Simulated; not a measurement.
# CdHgO2, r2SCAN with spin-orbit coupling: a self-consistent calculation at fixed positions

Program: an electronic-structure code (development build), plane waves with its own PAW datasets. The cell matches entry 2002689 of the Crystallography Open Database, at 1.033 times its volume per atom.

## Input

Lengths are in Å, energies in eV and positions fractional. Keys for the starting density, mixing and convergence are left out.

```yaml
crystal:
  lattice:
    - [2.99921, 1.745032, 0.0]
    - [2.99921, -1.745032, 0.0]
    - [0.130635, 0.0, -5.939356]
  atoms:
    - { symbol: Cd, position: [0.0, 0.0, 0.0] }
    - { symbol: Hg, position: [0.5, 0.5, 0.5] }
    - { symbol: O, position: [0.3343, 0.3343, 0.2067] }
    - { symbol: O, position: [0.6657, 0.6657, 0.7933] }
kpoints:
  mp_grid: { grid: [6, 6, 3], shift: [0.5, 0.5, 0.5] }
magnetization:
  noncollinear: true
  spin_orbit: true
scf:
  occupations: { method: fermi_dirac }
hamiltonian:
  pseudopotentials: { kind: paw_fr }
  xc: r2scan
basis:
  ecutwfc: 500
```

## Result

- Free energy: -23198.3123 eV per cell, -5799.5781 eV per atom (its zero depends on the PAW datasets)
- Energy extrapolated to zero smearing: -23198.3122 eV per cell
- Valence electrons: 52
- k-points at the start of the run: 33
- Spin: spinor wavefunctions, with every site's spin moment under 0.01 μB

Electrons near each atom are the smooth valence density's integral over a sphere (radii in Å: Cd 1.40, Hg 1.40, O 0.95). The spheres may overlap, only waves up to 11 Å⁻¹ are summed, and the values aren't ionic charges.

| Atom | Electrons |
|---|---|
| Cd 1 | 18.61 |
| Hg 2 | 18.70 |
| O 3 | 5.62 |
| O 4 | 5.62 |

Long-wave Fourier components of the smooth valence density, as its integral over the cell times exp(-iG·r), in electrons:

| h k l | d, Å | Re | Im |
|---|---|---|---|
| 0 0 1 | 5.939 | 3.37 | 0.00 |
| 0 1 0 | 3.016 | -3.53 | 0.00 |
| 1 0 0 | 3.016 | -3.53 | 0.00 |
| 1 1 0 | 2.998 | 21.5 | 0.00 |
| 0 0 2 | 2.970 | 18.0 | 0.00 |
| 0 1 1 | 2.701 | 15.8 | 0.00 |
| 1 0 1 | 2.701 | 15.8 | 0.00 |
| 1 1 1 | 2.701 | 7.05 | 0.00 |
| 0 1 -1 | 2.678 | 29.4 | 0.00 |
| 1 0 -1 | 2.678 | 29.4 | 0.00 |
| 1 1 -1 | 2.653 | -6.66 | 0.00 |
| 1 1 2 | 2.134 | 24.7 | 0.00 |
| 0 1 2 | 2.128 | 1.29 | 0.00 |
| 1 0 2 | 2.128 | 1.29 | 0.00 |

This state isn't known to be the ground state.
